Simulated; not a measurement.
# Sr2Ti2O6, PBE +U: a self-consistent calculation at fixed positions

Program: an electronic-structure code (development build), plane waves with its own PAW datasets. The cell matches entry 9006864 of the Crystallography Open Database, at 1.015 times its volume per atom.

## Input

Lengths are in Å, energies in eV and positions fractional. Keys for the starting density, mixing and convergence are left out.

```yaml
crystal:
  lattice:
    - [3.92463093, 3.92463093, 0.0]
    - [3.92463093, -3.92463093, 0.0]
    - [0.0, 0.0, 3.92463093]
  atoms:
    - { symbol: Sr, position: [0.0, 0.5, 0.5] }
    - { symbol: Sr, position: [0.5, 0.0, 0.5] }
    - { symbol: Ti, position: [0.0, 0.0, 0.0] }
    - { symbol: Ti, position: [0.5, 0.5, 0.0] }
    - { symbol: O, position: [0.25, 0.25, 0.0] }
    - { symbol: O, position: [0.75, 0.75, 0.0] }
    - { symbol: O, position: [0.25, 0.75, 0.0] }
    - { symbol: O, position: [0.75, 0.25, 0.0] }
    - { symbol: O, position: [0.0, 0.0, 0.5] }
    - { symbol: O, position: [0.5, 0.5, 0.5] }
kpoints:
  mp_grid: { grid: [3, 3, 5], shift: [0.5, 0.5, 0.0] }
magnetization:
  spin_polarized: true
scf:
  occupations: { method: methfessel_paxton, width: 0.0744 }
hamiltonian:
  pseudopotentials: { kind: paw }
  xc: pbe
  hubbard:
    projectors: all-electron-ortho-atomic
    sites: [{ species: Ti, l: d, u_eff: 1.89 }]
basis:
  ecutwfc: 420
```

## Result

- Free energy: -15505.6230 eV per cell, -1550.5623 eV per atom (its zero depends on the PAW datasets)
- Energy extrapolated to zero smearing: -15505.6230 eV per cell
- Valence electrons: 80
- k-points at the start of the run: 9
- Spin: collinear, with every site's spin moment under 0.01 μB

Electrons near each atom are the smooth valence density's integral over a sphere (radii in Å: Sr 1.40, Ti 1.40, O 0.95). The spheres may overlap, only waves up to 11 Å⁻¹ are summed, and the values aren't ionic charges.

| Atom | Electrons |
|---|---|
| Sr 1 | 8.05 |
| Sr 2 | 8.05 |
| Ti 3 | 11.95 |
| Ti 4 | 11.95 |
| O 5 | 5.74 |
| O 6 | 5.74 |
| O 7 | 5.74 |
| O 8 | 5.74 |
| O 9 | 5.74 |
| O 10 | 5.74 |

Long-wave Fourier components of the smooth valence density, as its integral over the cell times exp(-iG·r), in electrons:

| h k l | d, Å | Re | Im |
|---|---|---|---|
| 1 1 0 | 3.925 | 15.2 | 0.00 |
| 1 -1 0 | 3.925 | 15.2 | 0.00 |
| 0 0 1 | 3.925 | 15.2 | 0.00 |
| 0 2 0 | 2.775 | 13.2 | 0.00 |
| 1 1 1 | 2.775 | 13.2 | 0.00 |
| 1 1 -1 | 2.775 | 13.2 | 0.00 |
| 1 -1 1 | 2.775 | 13.2 | 0.00 |
| 1 -1 -1 | 2.775 | 13.2 | 0.00 |
| 2 0 0 | 2.775 | 13.2 | 0.00 |
| 0 2 1 | 2.266 | -16.4 | 0.00 |
| 0 2 -1 | 2.266 | -16.4 | 0.00 |
| 2 0 1 | 2.266 | -16.4 | 0.00 |
| 2 0 -1 | 2.266 | -16.4 | 0.00 |
| 2 2 0 | 1.962 | 31.4 | 0.00 |

This state isn't known to be the ground state.
